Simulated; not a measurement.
# Co2B2Zr, PBE: a self-consistent calculation at fixed positions

Program: an electronic-structure code (development build), plane waves with its own PAW datasets. The cell is a known structure type with other elements put in, then strained and with its atoms displaced. It was generated, and needn't be a real material.

## Input

Lengths are in Å, energies in eV and positions fractional. Keys for the starting density, mixing and convergence are left out.

```yaml
crystal:
  lattice:
    - [-0.005221, 3.392159, 0.003803]
    - [3.410556, -0.005221, -0.004037]
    - [1.707925, 1.688516, -4.312821]
  atoms:
    - { symbol: Co, position: [0.762828, 0.244055, 0.50437] }
    - { symbol: Co, position: [0.25774, 0.748658, 0.483369] }
    - { symbol: B, position: [0.348106, 0.351036, 0.253604] }
    - { symbol: B, position: [0.637528, 0.634423, 0.739344] }
    - { symbol: Zr, position: [0.001829, 0.996011, 0.009174] }
kpoints:
  mp_grid: { grid: [6, 6, 4], shift: [0.5, 0.0, 0.5] }
magnetization:
  spin_polarized: false
scf:
  occupations: { method: fermi_dirac }
  lower_state_search: "off"
hamiltonian:
  pseudopotentials: { kind: paw }
  xc: pbe
basis:
  ecutwfc: 420
```

## Result

- Free energy: -14750.9725 eV per cell, -2950.1945 eV per atom (its zero depends on the PAW datasets)
- Energy extrapolated to zero smearing: -14750.9382 eV per cell
- Valence electrons: 52
- k-points at the start of the run: 72
- Spin: not polarised

Electrons near each atom are the smooth valence density's integral over a sphere (radii in Å: Co 1.39, B 1.15, Zr 1.40). The spheres may overlap, only waves up to 11 Å⁻¹ are summed, and the values aren't ionic charges.

| Atom | Electrons |
|---|---|
| Co 1 | 17.89 |
| Co 2 | 17.88 |
| B 3 | 3.29 |
| B 4 | 3.18 |
| Zr 5 | 10.30 |

Long-wave Fourier components of the smooth valence density, as its integral over the cell times exp(-iG·r), in electrons:

| h k l | d, Å | Re | Im |
|---|---|---|---|
| 0 0 1 | 4.313 | -21.0 | -1.61 |
| 0 1 1 | 3.174 | 5.39 | -0.28 |
| 0 1 0 | 3.169 | 4.80 | 0.07 |
| 1 0 0 | 3.159 | 4.87 | -0.20 |
| 1 0 1 | 3.154 | 1.83 | -0.54 |
| 1 -1 0 | 2.409 | -15.8 | 1.79 |
| 1 1 1 | 2.401 | -15.9 | 0.10 |
| 0 1 2 | 2.201 | 2.36 | -0.48 |
| 1 0 -1 | 2.196 | 5.97 | 0.10 |
| 0 1 -1 | 2.196 | 3.25 | 0.36 |
| 1 0 2 | 2.191 | 7.74 | -0.33 |
| 0 0 2 | 2.156 | 22.2 | 1.08 |
| 1 -1 -1 | 2.106 | 23.1 | -2.43 |
| 1 -1 1 | 2.100 | 23.1 | -1.30 |

This state isn't known to be the ground state.
